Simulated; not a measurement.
# Ir3PrTa2, HSE06: a self-consistent calculation at fixed positions

Program: an electronic-structure code (development build), plane waves with its own PAW datasets. The cell is a known structure type with other elements put in, at an estimated volume. It was generated, and needn't be a real material.

## Input

Lengths are in Å, energies in eV and positions fractional. Keys for the starting density, mixing and convergence are left out.

```yaml
crystal:
  lattice:
    - [2.978471, 5.15886, 0.0]
    - [-2.978471, 5.15886, 0.0]
    - [0.0, 0.0, 3.354503]
  atoms:
    - { symbol: Ir, position: [0.5, 0.5, 0.5] }
    - { symbol: Ir, position: [0.5, 0.0, 0.5] }
    - { symbol: Ir, position: [0.0, 0.5, 0.5] }
    - { symbol: Pr, position: [0.0, 0.0, 0.0] }
    - { symbol: Ta, position: [0.3333, 0.3334, 0.0] }
    - { symbol: Ta, position: [0.6666, 0.6667, 0.0] }
kpoints:
  mp_grid: { grid: [2, 2, 4], shift: [0, 0, 0] }
magnetization:
  spin_polarized: false
scf:
  occupations: { method: fermi_dirac }
hamiltonian:
  pseudopotentials: { kind: paw }
  xc: hse06
basis:
  ecutwfc: 420
```

## Result

The hybrid ran on the mesh above. Its free energy and density were then corrected to a 4×4×5 mesh, by adding the change that a PBE run showed between the two meshes.

- Free energy: -62610.6488 eV per cell, -10435.1081 eV per atom (its zero depends on the PAW datasets)
- Valence electrons: 90
- Spin: not polarised

Electrons near each atom are the smooth valence density's integral over a sphere (radii in Å: Ir 1.40, Pr 1.40, Ta 1.40). The spheres may overlap, only waves up to 11 Å⁻¹ are summed, and the values aren't ionic charges.

| Atom | Electrons |
|---|---|
| Ir 1 | 16.71 |
| Ir 2 | 16.70 |
| Ir 3 | 16.70 |
| Pr 4 | 10.40 |
| Ta 5 | 12.21 |
| Ta 6 | 12.21 |

Long-wave Fourier components of the smooth valence density, as its integral over the cell times exp(-iG·r), in electrons:

| h k l | d, Å | Re | Im |
|---|---|---|---|
| 0 1 0 | 5.159 | -14.7 | 0.00 |
| 1 0 0 | 5.159 | -14.7 | 0.00 |
| 1 1 0 | 5.159 | -14.7 | 0.00 |
| 0 0 1 | 3.354 | -11.9 | 0.00 |
| 1 -1 0 | 2.978 | 8.46 | 0.01 |
| 1 2 0 | 2.978 | 8.46 | 0.00 |
| 2 1 0 | 2.978 | 8.46 | 0.00 |
| 0 1 1 | 2.812 | 8.27 | 0.00 |
| 0 1 -1 | 2.812 | 8.26 | 0.00 |
| 1 0 1 | 2.812 | 8.27 | 0.00 |
| 1 0 -1 | 2.812 | 8.26 | 0.00 |
| 1 1 1 | 2.812 | 8.26 | 0.00 |
| 1 1 -1 | 2.812 | 8.28 | 0.00 |
| 0 2 0 | 2.579 | 24.4 | 0.00 |

A later search on this cell and these settings reached a state 59 meV per atom lower, so the state above isn't the ground state.
